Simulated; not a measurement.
# Ti4O11NSr4, r2SCAN: a self-consistent calculation at fixed positions

Program: an electronic-structure code (development build), plane waves with its own PAW datasets. The cell is a crystal's, with a point defect. It was generated, and needn't be a real material.

## Input

Lengths are in Å, energies in eV and positions fractional. Keys for the starting density, mixing and convergence are left out.

```yaml
crystal:
  lattice:
    - [3.95745574, 3.95745574, 0.0]
    - [-3.95745574, 3.95745574, 0.0]
    - [0.0, 0.0, 7.91491148]
  atoms:
    - { symbol: Ti, position: [0.0, 0.0, 0.0] }
    - { symbol: Ti, position: [0.0, 0.0, 0.5] }
    - { symbol: Ti, position: [0.5, 0.5, 0.0] }
    - { symbol: Ti, position: [0.5, 0.5, 0.5] }
    - { symbol: O, position: [0.25, 0.75, 0.0] }
    - { symbol: O, position: [0.25, 0.75, 0.5] }
    - { symbol: O, position: [0.75, 0.25, 0.0] }
    - { symbol: O, position: [0.75, 0.25, 0.5] }
    - { symbol: O, position: [0.25, 0.25, 0.0] }
    - { symbol: O, position: [0.25, 0.25, 0.5] }
    - { symbol: O, position: [0.75, 0.75, 0.0] }
    - { symbol: O, position: [0.75, 0.75, 0.5] }
    - { symbol: O, position: [0.0, 0.0, 0.25] }
    - { symbol: O, position: [0.0, 0.0, 0.75] }
    - { symbol: O, position: [0.5, 0.5, 0.25] }
    - { symbol: "N", position: [0.5, 0.5, 0.75], spin: 1.0 }
    - { symbol: Sr, position: [0.5, 0.0, 0.25] }
    - { symbol: Sr, position: [0.5, 0.0, 0.75] }
    - { symbol: Sr, position: [0.0, 0.5, 0.25] }
    - { symbol: Sr, position: [0.0, 0.5, 0.75] }
kpoints:
  mp_grid: { grid: [3, 3, 3], shift: [0.0, 0.0, 0.0] }
magnetization:
  spin_polarized: true
scf:
  occupations: { method: fermi_dirac }
hamiltonian:
  pseudopotentials: { kind: paw }
  xc: r2scan
basis:
  ecutwfc: 500
```

## Result

- Free energy: -30912.1800 eV per cell, -1545.6090 eV per atom (its zero depends on the PAW datasets)
- Energy extrapolated to zero smearing: -30912.1599 eV per cell
- Valence electrons: 159
- k-points at the start of the run: 14 (the crystal's symmetry wasn't imposed)
- Spin: collinear
- Total spin moment of the cell: about 1.1 μB

Electrons near each atom are the smooth valence density's integral over a sphere (radii in Å: Ti 1.40, O 0.95, N 1.02, Sr 1.40). The spheres may overlap, only waves up to 11 Å⁻¹ are summed, and the values aren't ionic charges. The spin moments are the program's own, from other spheres that don't overlap.

| Atom | Electrons | Spin moment, μB |
|---|---|---|
| Ti 1 | 11.79 | -0.01 |
| Ti 2 | 11.79 | -0.01 |
| Ti 3 | 11.86 | -0.03 |
| Ti 4 | 11.86 | -0.03 |
| O 5 | 5.75 | 0.01 |
| O 6 | 5.75 | 0.01 |
| O 7 | 5.75 | 0.01 |
| O 8 | 5.75 | 0.01 |
| O 9 | 5.74 | 0.06 |
| O 10 | 5.74 | 0.06 |
| O 11 | 5.74 | 0.06 |
| O 12 | 5.74 | 0.06 |
| O 13 | 5.75 | 0.03 |
| O 14 | 5.75 | 0.02 |
| O 15 | 5.76 | -0.01 |
| N 16 | 4.82 | 0.56 |
| Sr 17 | 8.01 | 0.00 |
| Sr 18 | 8.03 | 0.00 |
| Sr 19 | 8.01 | 0.00 |
| Sr 20 | 8.03 | 0.00 |

Long-wave Fourier components of the smooth valence density, as its integral over the cell times exp(-iG·r), in electrons:

| h k l | d, Å | Re | Im |
|---|---|---|---|
| 0 0 1 | 7.915 | 0.00 | -1.03 |
| 0 1 0 | 5.597 | 1.00 | 0.00 |
| 1 0 0 | 5.597 | 1.00 | 0.00 |
| 0 1 1 | 4.570 | 0.00 | 1.08 |
| 0 1 -1 | 4.570 | 0.00 | -1.08 |
| 1 0 1 | 4.570 | 0.00 | 1.08 |
| 1 0 -1 | 4.570 | 0.00 | -1.08 |
| 1 1 0 | 3.958 | 29.7 | 0.00 |
| 0 0 2 | 3.958 | 31.6 | 0.00 |
| 1 -1 0 | 3.958 | 29.4 | 0.00 |
| 1 1 1 | 3.540 | 0.00 | -1.04 |
| 1 1 -1 | 3.540 | 0.00 | 1.04 |
| 1 -1 1 | 3.540 | 0.00 | -1.13 |
| 1 -1 -1 | 3.540 | 0.00 | 1.13 |

This state isn't known to be the ground state.
